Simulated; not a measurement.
# As6NaYRb2, PBE: a self-consistent calculation at fixed positions

Program: an electronic-structure code (development build), plane waves with its own PAW datasets. The cell is a known structure type with other elements put in, at an estimated volume. It was generated, and needn't be a real material.

## Input

Lengths are in Å, energies in eV and positions fractional. Keys for the starting density, mixing and convergence are left out.

```yaml
crystal:
  lattice:
    - [0.0, 4.802055, 4.802055]
    - [4.802055, 0.0, 4.802055]
    - [4.802055, 4.802055, 0.0]
  atoms:
    - { symbol: As, position: [0.756, 0.244, 0.244] }
    - { symbol: As, position: [0.244, 0.756, 0.244] }
    - { symbol: As, position: [0.244, 0.756, 0.756] }
    - { symbol: As, position: [0.756, 0.244, 0.756] }
    - { symbol: As, position: [0.244, 0.244, 0.756] }
    - { symbol: As, position: [0.756, 0.756, 0.244] }
    - { symbol: Na, position: [0.5, 0.5, 0.5] }
    - { symbol: "Y", position: [0.0, 0.0, 0.0] }
    - { symbol: Rb, position: [0.25, 0.25, 0.25] }
    - { symbol: Rb, position: [0.75, 0.75, 0.75] }
kpoints:
  mp_grid: { grid: [3, 3, 3], shift: [0.0, 0.0, 0.0] }
magnetization:
  spin_polarized: false
scf:
  occupations: { method: gaussian, width: 0.0393 }
  lower_state_search: "off"
hamiltonian:
  pseudopotentials: { kind: paw }
  xc: pbe
basis:
  ecutwfc: 420
```

## Result

- Free energy: -40998.5739 eV per cell, -4099.8574 eV per atom (its zero depends on the PAW datasets)
- Energy extrapolated to zero smearing: -40998.5699 eV per cell
- Valence electrons: 128
- k-points at the start of the run: 4
- Spin: not polarised

Electrons near each atom are the smooth valence density's integral over a sphere (radii in Å: As 1.40, Na 1.40, Y 1.40, Rb 1.40). The spheres may overlap, only waves up to 11 Å⁻¹ are summed, and the values aren't ionic charges.

| Atom | Electrons |
|---|---|
| As 1 | 14.02 |
| As 2 | 14.02 |
| As 3 | 14.02 |
| As 4 | 14.02 |
| As 5 | 14.02 |
| As 6 | 14.02 |
| Na 7 | 9.10 |
| Y 8 | 10.34 |
| Rb 9 | 7.52 |
| Rb 10 | 7.52 |

Long-wave Fourier components of the smooth valence density, as its integral over the cell times exp(-iG·r), in electrons:

| h k l | d, Å | Re | Im |
|---|---|---|---|
| 0 0 1 | 5.545 | 3.65 | 0.00 |
| 0 1 0 | 5.545 | 3.65 | 0.00 |
| 1 0 0 | 5.545 | 3.65 | 0.00 |
| 1 1 1 | 5.545 | 3.65 | 0.00 |
| 0 1 1 | 4.802 | 28.3 | 0.00 |
| 1 0 1 | 4.802 | 28.3 | 0.00 |
| 1 1 0 | 4.802 | 28.3 | 0.00 |
| 0 1 -1 | 3.396 | 1.30 | 0.00 |
| 1 0 -1 | 3.396 | 1.30 | 0.00 |
| 1 1 2 | 3.396 | 1.30 | 0.00 |
| 1 2 1 | 3.396 | 1.30 | 0.00 |
| 1 -1 0 | 3.396 | 1.30 | 0.00 |
| 2 1 1 | 3.396 | 1.30 | 0.00 |
| 0 1 2 | 2.896 | -2.14 | 0.00 |

This state isn't known to be the ground state.
